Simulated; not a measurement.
# Zr4O16Ge4, PBE: a self-consistent calculation at fixed positions

Program: an electronic-structure code (development build), plane waves with its own PAW datasets. The cell is a slab in vacuum. It was generated, and needn't be a real material.

## Input

Lengths are in Å, energies in eV and positions fractional. Keys for the starting density, mixing and convergence are left out.

```yaml
crystal:
  lattice:
    - [4.834412, 0.0, 0.0]
    - [0.034046, -4.757589, 0.0]
    - [0.0, 0.0, 26.14895027]
  atoms:
    - { symbol: Zr, position: [0.796406, 0.758229, 0.42152047] }
    - { symbol: Zr, position: [0.295601, 0.201835, 0.61209576] }
    - { symbol: Zr, position: [0.789372, 0.277583, 0.32506085] }
    - { symbol: Zr, position: [0.28975, 0.73611, 0.51695071] }
    - { symbol: O, position: [0.552497, 0.434097, 0.38999677] }
    - { symbol: O, position: [0.073911, 0.898491, 0.58068987] }
    - { symbol: O, position: [0.633261, 0.507936, 0.48439331] }
    - { symbol: O, position: [0.127422, 0.962561, 0.67396364] }
    - { symbol: O, position: [0.026954, 0.103954, 0.38726707] }
    - { symbol: O, position: [0.527581, 0.532518, 0.58067478] }
    - { symbol: O, position: [0.969048, 0.964861, 0.48685722] }
    - { symbol: O, position: [0.476766, 0.416722, 0.67493915] }
    - { symbol: O, position: [0.023057, 0.612823, 0.35849965] }
    - { symbol: O, position: [0.546351, 0.067085, 0.54270253] }
    - { symbol: O, position: [0.46581, 0.997303, 0.44789653] }
    - { symbol: O, position: [0.968871, 0.42294, 0.64310728] }
    - { symbol: O, position: [0.561624, 0.953085, 0.35507172] }
    - { symbol: O, position: [0.064336, 0.403067, 0.54760378] }
    - { symbol: O, position: [0.114552, 0.506009, 0.45428906] }
    - { symbol: O, position: [0.62286, 0.978248, 0.64481406] }
    - { symbol: Ge, position: [0.273414, 0.249994, 0.42072527] }
    - { symbol: Ge, position: [0.795805, 0.707783, 0.61635984] }
    - { symbol: Ge, position: [0.292789, 0.779666, 0.32529934] }
    - { symbol: Ge, position: [0.798516, 0.234516, 0.51364418] }
kpoints:
  mp_grid: { grid: [4, 4, 1], shift: [0.5, 0.0, 0.0] }
magnetization:
  spin_polarized: false
scf:
  occupations: { method: fermi_dirac, width: 0.0425 }
  lower_state_search: "off"
hamiltonian:
  pseudopotentials: { kind: paw }
  xc: pbe
efield:
  axis: 3
  dipole_correction: true
  amplitude: -0.278
basis:
  ecutwfc: 420
```

## Result

- Free energy: -42994.3954 eV per cell, -1791.4331 eV per atom (its zero depends on the PAW datasets)
- Energy extrapolated to zero smearing: -42994.3490 eV per cell
- Valence electrons: 200
- k-points at the start of the run: 8
- Spin: not polarised

Electrons near each atom are the smooth valence density's integral over a sphere (radii in Å: Zr 1.40, O 0.95, Ge 1.40). The spheres may overlap, only waves up to 11 Å⁻¹ are summed, and the values aren't ionic charges.

| Atom | Electrons |
|---|---|
| Zr 1 | 10.46 |
| Zr 2 | 10.64 |
| Zr 3 | 10.02 |
| Zr 4 | 10.44 |
| O 5 | 5.82 |
| O 6 | 5.86 |
| O 7 | 5.91 |
| O 8 | 5.28 |
| O 9 | 5.96 |
| O 10 | 5.81 |
| O 11 | 5.97 |
| O 12 | 5.28 |
| O 13 | 5.87 |
| O 14 | 5.94 |
| O 15 | 5.92 |
| O 16 | 5.67 |
| O 17 | 5.87 |
| O 18 | 5.87 |
| O 19 | 5.94 |
| O 20 | 5.69 |
| Ge 21 | 15.85 |
| Ge 22 | 14.79 |
| Ge 23 | 13.89 |
| Ge 24 | 15.86 |

Long-wave Fourier components of the smooth valence density, as its integral over the cell times exp(-iG·r), in electrons:

| h k l | d, Å | Re | Im |
|---|---|---|---|
| 0 0 1 | 26.149 | -154 | -8.17 |
| 0 0 2 | 13.075 | 54.0 | 6.33 |
| 0 0 3 | 8.716 | 23.8 | 2.38 |
| 0 0 4 | 6.537 | -37.0 | -6.23 |
| 0 0 5 | 5.230 | 5.97 | 0.15 |
| 1 0 0 | 4.834 | 2.03 | -0.37 |
| 0 1 0 | 4.758 | 1.99 | -2.60 |
| 1 0 1 | 4.754 | -7.41 | -0.54 |
| 1 0 -1 | 4.754 | 2.12 | -2.38 |
| 0 1 1 | 4.681 | 1.20 | 3.13 |
| 0 1 -1 | 4.681 | -2.92 | 5.80 |
| 1 0 2 | 4.534 | 10.6 | 2.85 |
| 1 0 -2 | 4.534 | -3.88 | 5.68 |
| 0 1 2 | 4.471 | -0.36 | -6.35 |

This state isn't known to be the ground state.
